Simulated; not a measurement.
# Gd2S2Fe2, a composed functional: a self-consistent calculation at fixed positions

Program: an electronic-structure code (development build), plane waves with its own PAW datasets. The cell is a known structure type with other elements put in, then strained and with its atoms displaced. It was generated, and needn't be a real material.

## Input

Lengths are in Å, energies in eV and positions fractional. Keys for the starting density, mixing and convergence are left out.

```yaml
crystal:
  lattice:
    - [3.789235, -0.007359, -0.004303]
    - [-0.007359, 3.812774, 0.00221]
    - [-0.009516, 0.004886, 8.43364]
  atoms:
    - { symbol: Gd, position: [0.975678, 0.502037, 0.30157] }
    - { symbol: Gd, position: [0.384851, 0.95414, 0.735649] }
    - { symbol: S, position: [0.001593, 0.543986, 0.605906] }
    - { symbol: S, position: [0.486575, 0.023306, 0.381063] }
    - { symbol: Fe, position: [0.945823, 0.001904, 0.975723] }
    - { symbol: Fe, position: [0.532623, 0.510614, 0.000367] }
kpoints:
  mp_grid: { grid: [5, 5, 2], shift: [0.0, 0.0, 0.5] }
magnetization:
  spin_polarized: false
scf:
  occupations: { method: fermi_dirac }
  lower_state_search: standard
hamiltonian:
  pseudopotentials: { kind: paw }
  xc: { exchange: r2scan, correlation: pbe }
basis:
  ecutwfc: 500
```

## Result

- Free energy: -29457.3988 eV per cell, -4909.5665 eV per atom (its zero depends on the PAW datasets)
- Energy extrapolated to zero smearing: -29457.1629 eV per cell
- Valence electrons: 80
- k-points at the start of the run: 25
- Spin: not polarised

Electrons near each atom are the smooth valence density's integral over a sphere (radii in Å: Gd 1.40, S 1.32, Fe 1.40). The spheres may overlap, only waves up to 11 Å⁻¹ are summed, and the values aren't ionic charges.

| Atom | Electrons |
|---|---|
| Gd 1 | 15.88 |
| Gd 2 | 15.99 |
| S 3 | 5.57 |
| S 4 | 5.47 |
| Fe 5 | 15.43 |
| Fe 6 | 15.36 |

Long-wave Fourier components of the smooth valence density, as its integral over the cell times exp(-iG·r), in electrons:

| h k l | d, Å | Re | Im |
|---|---|---|---|
| 0 0 1 | 8.434 | 15.2 | 2.76 |
| 0 0 2 | 4.217 | 3.77 | 9.73 |
| 0 1 0 | 3.813 | -0.36 | 4.94 |
| 1 0 0 | 3.789 | 2.54 | 0.23 |
| 0 1 1 | 3.476 | -1.34 | 20.0 |
| 0 1 -1 | 3.473 | 6.87 | -20.0 |
| 1 0 -1 | 3.459 | -12.4 | 20.6 |
| 1 0 1 | 3.453 | 4.95 | -6.55 |
| 0 1 2 | 2.830 | -0.84 | -1.84 |
| 0 1 -2 | 2.826 | -3.83 | -2.45 |
| 1 0 -2 | 2.822 | 2.06 | 5.42 |
| 1 0 2 | 2.815 | -4.04 | 16.7 |
| 0 0 3 | 2.811 | 34.2 | 1.21 |
| 1 -1 0 | 2.693 | -1.76 | -4.50 |

This state isn't known to be the ground state.
